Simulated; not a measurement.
# ReF6Rb2, a composed functional: a self-consistent calculation at fixed positions

Program: an electronic-structure code (development build), plane waves with its own PAW datasets. The cell is a known structure type with other elements put in, at an estimated volume. It was generated, and needn't be a real material.

## Input

Lengths are in Å, energies in eV and positions fractional. Keys for the starting density, mixing and convergence are left out.

```yaml
crystal:
  lattice:
    - [6.245554, 0.0, 0.0]
    - [-3.122777, 5.408811, 0.0]
    - [0.0, 0.0, 4.913342]
  atoms:
    - { symbol: Re, position: [0.0, 0.0, 0.0] }
    - { symbol: F, position: [0.3027, 0.15135, 0.2165] }
    - { symbol: F, position: [0.84865, 0.15135, 0.2165] }
    - { symbol: F, position: [0.84865, 0.6973, 0.2165] }
    - { symbol: F, position: [0.15135, 0.3027, 0.7835] }
    - { symbol: F, position: [0.15135, 0.84865, 0.7835] }
    - { symbol: F, position: [0.6973, 0.84865, 0.7835] }
    - { symbol: Rb, position: [0.3333, 0.6667, 0.30027] }
    - { symbol: Rb, position: [0.6667, 0.3333, 0.69973] }
kpoints:
  mp_grid: { grid: [2, 2, 3], shift: [0, 0, 0] }
magnetization:
  spin_polarized: false
scf:
  occupations: { method: fermi_dirac }
hamiltonian:
  pseudopotentials: { kind: paw }
  xc: { preset: r2scan0, exx: 0.292 }
total_charge: 1
basis:
  ecutwfc: 500
```

## Result

The hybrid ran on the mesh above. Its free energy and density were then corrected to a 4×4×4 mesh, by adding the change that an r2SCAN run showed between the two meshes.

- Free energy: -22296.8593 eV per cell, -2477.4288 eV per atom (its zero depends on the PAW datasets)
- Valence electrons: 74
- k-points at the start of the run: 6
- Spin: not polarised

Electrons near each atom are the smooth valence density's integral over a sphere (radii in Å: Re 1.40, F 0.96, Rb 1.40). The spheres may overlap, only waves up to 11 Å⁻¹ are summed, and the values aren't ionic charges.

| Atom | Electrons |
|---|---|
| Re 1 | 13.80 |
| F 2 | 6.73 |
| F 3 | 6.73 |
| F 4 | 6.73 |
| F 5 | 6.73 |
| F 6 | 6.73 |
| F 7 | 6.73 |
| Rb 8 | 7.42 |
| Rb 9 | 7.42 |

Long-wave Fourier components of the smooth valence density, as its integral over the cell times exp(-iG·r), in electrons:

| h k l | d, Å | Re | Im |
|---|---|---|---|
| 0 1 0 | 5.409 | 15.9 | 0.00 |
| 1 0 0 | 5.409 | 15.9 | 0.00 |
| 1 -1 0 | 5.409 | 15.9 | 0.00 |
| 0 0 1 | 4.913 | 15.2 | 0.00 |
| 0 1 1 | 3.637 | 13.3 | 0.00 |
| 0 1 -1 | 3.637 | 12.3 | 0.00 |
| 1 0 1 | 3.637 | 12.3 | 0.00 |
| 1 0 -1 | 3.637 | 13.3 | 0.00 |
| 1 -1 1 | 3.637 | 13.3 | 0.00 |
| 1 -1 -1 | 3.637 | 12.3 | 0.00 |
| 1 1 0 | 3.123 | 6.79 | 0.00 |
| 1 -2 0 | 3.123 | 6.79 | 0.00 |
| 2 -1 0 | 3.123 | 6.79 | 0.00 |
| 0 2 0 | 2.704 | -11.3 | 0.00 |

This state isn't known to be the ground state.
